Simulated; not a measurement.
# Ba2Fe4S6Se, RPBE: a self-consistent calculation at fixed positions

Program: an electronic-structure code (development build), plane waves with its own PAW datasets. The cell is a crystal's, with a point defect. It was generated, and needn't be a real material.

## Input

Lengths are in Å, energies in eV and positions fractional. Keys for the starting density, mixing and convergence are left out.

```yaml
crystal:
  lattice:
    - [4.280208, 5.560973, -0.066881]
    - [4.341881, -5.609258, -0.083055]
    - [0.090233, -0.00762, -5.507564]
  atoms:
    - { symbol: Ba, position: [0.700947, 0.321654, 0.7504] }
    - { symbol: Ba, position: [0.326692, 0.692506, 0.245152] }
    - { symbol: Fe, position: [0.859013, 0.855306, 0.999572] }
    - { symbol: Fe, position: [0.149553, 0.155609, 0.495291] }
    - { symbol: Fe, position: [0.134131, 0.139799, 0.013177] }
    - { symbol: Fe, position: [0.855567, 0.845454, 0.498836] }
    - { symbol: S, position: [0.594296, 0.835095, 0.754531] }
    - { symbol: S, position: [0.439217, 0.165857, 0.242937] }
    - { symbol: S, position: [0.830361, 0.60578, 0.255484] }
    - { symbol: S, position: [0.171616, 0.411035, 0.744722] }
    - { symbol: S, position: [0.107825, 0.901591, 0.743349] }
    - { symbol: S, position: [0.89631, 0.122671, 0.246779] }
    - { symbol: Se, position: [0.96818, 0.360266, 0.149772] }
kpoints:
  mp_grid: { grid: [3, 3, 3], shift: [0.5, 0.5, 0.5] }
magnetization:
  spin_polarized: false
scf:
  occupations: { method: gaussian, width: 0.0172 }
  lower_state_search: "off"
hamiltonian:
  pseudopotentials: { kind: paw }
  xc: rpbe
basis:
  ecutwfc: 420
```

## Result

- Free energy: -40769.0106 eV per cell, -3136.0777 eV per atom (its zero depends on the PAW datasets)
- Energy extrapolated to zero smearing: -40769.0091 eV per cell
- Valence electrons: 136
- k-points at the start of the run: 14
- Spin: not polarised

Electrons near each atom are the smooth valence density's integral over a sphere (radii in Å: Ba 1.40, Fe 1.40, S 1.32, Se 1.40). The spheres may overlap, only waves up to 11 Å⁻¹ are summed, and the values aren't ionic charges.

| Atom | Electrons |
|---|---|
| Ba 1 | 7.38 |
| Ba 2 | 7.34 |
| Fe 3 | 16.16 |
| Fe 4 | 16.03 |
| Fe 5 | 16.37 |
| Fe 6 | 16.12 |
| S 7 | 5.37 |
| S 8 | 5.28 |
| S 9 | 5.64 |
| S 10 | 5.40 |
| S 11 | 5.69 |
| S 12 | 7.02 |
| Se 13 | 16.39 |

Long-wave Fourier components of the smooth valence density, as its integral over the cell times exp(-iG·r), in electrons:

| h k l | d, Å | Re | Im |
|---|---|---|---|
| 0 1 0 | 6.860 | 24.5 | -10.9 |
| 1 0 0 | 6.787 | 49.3 | 4.32 |
| 1 -1 0 | 5.585 | 39.4 | 9.21 |
| 0 0 1 | 5.505 | 8.37 | -12.9 |
| 0 1 1 | 4.354 | -9.41 | -0.26 |
| 1 0 1 | 4.329 | 7.08 | -7.80 |
| 1 1 0 | 4.309 | -15.0 | -12.4 |
| 0 1 -1 | 4.235 | 3.57 | -11.0 |
| 1 0 -1 | 4.224 | 9.15 | 12.2 |
| 1 -1 -1 | 3.926 | -11.8 | -1.48 |
| 1 -1 1 | 3.916 | -0.14 | 12.3 |
| 1 1 1 | 3.450 | -9.01 | -1.78 |
| 1 -2 0 | 3.432 | 33.8 | -13.4 |
| 0 2 0 | 3.430 | -22.0 | 11.6 |

This state isn't known to be the ground state.
